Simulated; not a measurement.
# Ni2Ti2O6, PBE: a self-consistent calculation at fixed positions

Program: an electronic-structure code (development build), plane waves with its own PAW datasets. The cell matches entry 9007389 of the Crystallography Open Database, at 0.993 times its volume per atom.

## Input

Lengths are in Å, energies in eV and positions fractional. Keys for the starting density, mixing and convergence are left out.

```yaml
crystal:
  lattice:
    - [2.509874, 4.347224, 0.0]
    - [-2.509874, 4.347224, 0.0]
    - [0.0, -2.898149, 4.586186]
  atoms:
    - { symbol: Ni, position: [0.3506, 0.3506, 0.0518] }
    - { symbol: Ni, position: [0.6494, 0.6494, 0.9482] }
    - { symbol: Ti, position: [0.1445, 0.1445, 0.4335] }
    - { symbol: Ti, position: [0.8555, 0.8555, 0.5665] }
    - { symbol: O, position: [0.5606, 0.9482, 0.7365] }
    - { symbol: O, position: [0.2277, 0.5606, 0.7365] }
    - { symbol: O, position: [0.9482, 0.2277, 0.7365] }
    - { symbol: O, position: [0.4394, 0.0518, 0.2635] }
    - { symbol: O, position: [0.7723, 0.4394, 0.2635] }
    - { symbol: O, position: [0.0518, 0.7723, 0.2635] }
kpoints:
  mp_grid: { grid: [4, 4, 4], shift: [0.0, 0.0, 0.0] }
magnetization:
  spin_polarized: false
scf:
  occupations: { method: fermi_dirac }
  lower_state_search: "off"
hamiltonian:
  pseudopotentials: { kind: paw }
  xc: pbe
basis:
  ecutwfc: 420
```

## Result

- Free energy: -20087.9377 eV per cell, -2008.7938 eV per atom (its zero depends on the PAW datasets)
- Energy extrapolated to zero smearing: -20087.7705 eV per cell
- Valence electrons: 96
- k-points at the start of the run: 14
- Spin: not polarised

Electrons near each atom are the smooth valence density's integral over a sphere (radii in Å: Ni 1.38, Ti 1.40, O 0.95). The spheres may overlap, only waves up to 11 Å⁻¹ are summed, and the values aren't ionic charges.

| Atom | Electrons |
|---|---|
| Ni 1 | 17.67 |
| Ni 2 | 17.67 |
| Ti 3 | 12.22 |
| Ti 4 | 12.22 |
| O 5 | 5.74 |
| O 6 | 5.74 |
| O 7 | 5.74 |
| O 8 | 5.74 |
| O 9 | 5.74 |
| O 10 | 5.74 |

Long-wave Fourier components of the smooth valence density, as its integral over the cell times exp(-iG·r), in electrons:

| h k l | d, Å | Re | Im |
|---|---|---|---|
| 0 0 1 | 4.586 | 9.94 | 0.00 |
| 1 0 0 | 4.145 | -5.47 | 0.00 |
| 0 1 0 | 4.145 | -5.47 | 0.00 |
| 1 1 -1 | 4.145 | -5.47 | 0.00 |
| 1 0 -1 | 3.675 | -15.9 | 0.00 |
| 1 1 0 | 3.675 | -15.9 | 0.00 |
| 0 1 -1 | 3.675 | -15.9 | 0.00 |
| 0 1 1 | 2.697 | -30.2 | 0.00 |
| 1 0 1 | 2.697 | -30.2 | 0.00 |
| 1 1 -2 | 2.697 | -30.2 | 0.00 |
| 1 -1 0 | 2.510 | 25.6 | 0.00 |
| 2 1 -1 | 2.510 | 25.6 | 0.00 |
| 1 2 -1 | 2.510 | 25.6 | 0.00 |
| 0 1 -2 | 2.325 | -2.34 | 0.00 |

This state isn't known to be the ground state.
